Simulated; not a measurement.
# Sn2As4Zn2C, a composed functional: a self-consistent calculation at fixed positions

Program: an electronic-structure code (development build), plane waves with its own PAW datasets. The cell is a crystal's, with a point defect. It was generated, and needn't be a real material.

## Input

Lengths are in Å, energies in eV and positions fractional. Keys for the starting density, mixing and convergence are left out.

```yaml
crystal:
  lattice:
    - [0.063276, 5.923636, 0.028237]
    - [6.053205, 0.063276, -0.08995]
    - [3.148191, 2.965219, -5.891407]
  atoms:
    - { symbol: Sn, position: [0.480221, 0.558518, 0.966473] }
    - { symbol: Sn, position: [0.271738, 0.708036, 0.496122] }
    - { symbol: As, position: [0.370328, 0.376053, 0.744723] }
    - { symbol: As, position: [0.597226, 0.113725, 0.271356] }
    - { symbol: As, position: [0.833819, 0.847231, 0.777386] }
    - { symbol: As, position: [0.116667, 0.597722, 0.227423] }
    - { symbol: Zn, position: [0.042271, 0.984328, 0.976178] }
    - { symbol: Zn, position: [0.721946, 0.192524, 0.504287] }
    - { symbol: C, position: [0.932415, 0.491998, 0.046748] }
kpoints:
  mp_grid: { grid: [4, 4, 3], shift: [0.5, 0.0, 0.5] }
magnetization:
  spin_polarized: false
scf:
  occupations: { method: fermi_dirac }
  lower_state_search: "off"
hamiltonian:
  pseudopotentials: { kind: paw }
  xc: { exchange: r2scan, correlation: pbesol }
total_charge: 2
basis:
  ecutwfc: 500
```

## Result

- Free energy: -38498.5215 eV per cell, -4277.6135 eV per atom (its zero depends on the PAW datasets)
- Energy extrapolated to zero smearing: -38498.4905 eV per cell
- Valence electrons: 114
- k-points at the start of the run: 24
- Spin: not polarised

Electrons near each atom are the smooth valence density's integral over a sphere (radii in Å: Sn 1.40, As 1.40, Zn 1.40, C 1.06). The spheres may overlap, only waves up to 11 Å⁻¹ are summed, and the values aren't ionic charges.

| Atom | Electrons |
|---|---|
| Sn 1 | 12.48 |
| Sn 2 | 12.19 |
| As 3 | 14.22 |
| As 4 | 13.97 |
| As 5 | 14.22 |
| As 6 | 14.21 |
| Zn 7 | 11.04 |
| Zn 8 | 11.14 |
| C 9 | 3.09 |

Long-wave Fourier components of the smooth valence density, as its integral over the cell times exp(-iG·r), in electrons:

| h k l | d, Å | Re | Im |
|---|---|---|---|
| 0 0 1 | 5.858 | 4.81 | 3.10 |
| 0 1 1 | 5.444 | -8.11 | 7.28 |
| 0 1 0 | 5.310 | -5.22 | 6.46 |
| 1 0 0 | 5.307 | -4.88 | -3.15 |
| 1 0 1 | 5.264 | 7.05 | -5.07 |
| 1 1 1 | 4.278 | -1.90 | -5.51 |
| 1 -1 0 | 4.188 | -3.35 | 7.62 |
| 1 1 2 | 3.478 | 39.3 | -33.7 |
| 1 -1 -1 | 3.453 | 34.1 | -51.2 |
| 1 1 0 | 3.432 | 22.0 | 43.1 |
| 1 -1 1 | 3.362 | 30.1 | 41.6 |
| 0 1 2 | 3.328 | -0.01 | 11.4 |
| 1 0 -1 | 3.276 | 10.2 | -0.10 |
| 1 0 2 | 3.245 | -2.39 | -6.63 |

This state isn't known to be the ground state.
